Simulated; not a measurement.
# In11Mn4, r2SCAN: a self-consistent calculation at fixed positions

Program: an electronic-structure code (development build), plane waves with its own PAW datasets. The cell is a known structure type with other elements put in, then strained and with its atoms displaced. It was generated, and needn't be a real material.

## Input

Lengths are in Å, energies in eV and positions fractional. Keys for the starting density, mixing and convergence are left out.

```yaml
crystal:
  lattice:
    - [6.064091, 0.143246, -0.059153]
    - [-2.508371, 10.008298, 0.310918]
    - [-1.155362, -0.082189, 5.733777]
  atoms:
    - { symbol: In, position: [0.718077, 0.37483, 0.190631] }
    - { symbol: In, position: [0.264186, 0.61705, 0.821178] }
    - { symbol: In, position: [0.997796, 0.997518, 0.000656] }
    - { symbol: In, position: [0.895879, 0.140261, 0.503425] }
    - { symbol: In, position: [0.113739, 0.870903, 0.525403] }
    - { symbol: Mn, position: [0.874754, 0.399818, 0.709943] }
    - { symbol: Mn, position: [0.1353, 0.600177, 0.296122] }
    - { symbol: In, position: [0.17762, 0.319811, 0.06544] }
    - { symbol: In, position: [0.836827, 0.683067, 0.946304] }
    - { symbol: In, position: [0.530198, 0.114021, 0.863322] }
    - { symbol: In, position: [0.45848, 0.866787, 0.187683] }
    - { symbol: Mn, position: [0.379897, 0.131669, 0.347512] }
    - { symbol: Mn, position: [0.609369, 0.857666, 0.657125] }
    - { symbol: In, position: [0.33031, 0.371279, 0.57802] }
    - { symbol: In, position: [0.679829, 0.632841, 0.414116] }
kpoints:
  mp_grid: { grid: [3, 2, 3], shift: [0.0, 0.5, 0.0] }
magnetization:
  spin_polarized: false
scf:
  occupations: { method: fermi_dirac }
  lower_state_search: "off"
hamiltonian:
  pseudopotentials: { kind: paw }
  xc: r2scan
basis:
  ecutwfc: 500
```

## Result

- Free energy: -77336.6094 eV per cell, -5155.7740 eV per atom (its zero depends on the PAW datasets)
- Energy extrapolated to zero smearing: -77336.3995 eV per cell
- Valence electrons: 203
- k-points at the start of the run: 9
- Spin: not polarised

Electrons near each atom are the smooth valence density's integral over a sphere (radii in Å: In 1.40, Mn 1.40). The spheres may overlap, only waves up to 11 Å⁻¹ are summed, and the values aren't ionic charges.

| Atom | Electrons |
|---|---|
| In 1 | 11.38 |
| In 2 | 11.39 |
| In 3 | 11.39 |
| In 4 | 11.34 |
| In 5 | 11.35 |
| Mn 6 | 14.07 |
| Mn 7 | 14.07 |
| In 8 | 11.47 |
| In 9 | 11.48 |
| In 10 | 11.34 |
| In 11 | 11.39 |
| Mn 12 | 14.09 |
| Mn 13 | 14.13 |
| In 14 | 11.40 |
| In 15 | 11.40 |

Long-wave Fourier components of the smooth valence density, as its integral over the cell times exp(-iG·r), in electrons:

| h k l | d, Å | Re | Im |
|---|---|---|---|
| 0 1 0 | 10.067 | -3.26 | 1.16 |
| 1 0 0 | 5.799 | 2.09 | -2.73 |
| 0 0 1 | 5.721 | -11.8 | -1.08 |
| 1 -1 0 | 5.561 | -11.4 | 0.04 |
| 0 2 0 | 5.034 | -1.83 | 0.61 |
| 0 1 1 | 5.016 | -4.00 | 0.21 |
| 0 1 -1 | 4.934 | 1.61 | -1.11 |
| 1 1 0 | 4.619 | -20.4 | -0.96 |
| 1 0 -1 | 4.549 | 20.5 | -2.89 |
| 1 -1 -1 | 4.461 | 14.4 | -0.99 |
| 1 -2 0 | 4.277 | 16.0 | -0.96 |
| 1 1 -1 | 3.889 | 0.85 | 4.25 |
| 0 2 1 | 3.816 | -12.3 | -0.44 |
| 0 2 -1 | 3.744 | 16.6 | -3.90 |

This state isn't known to be the ground state.
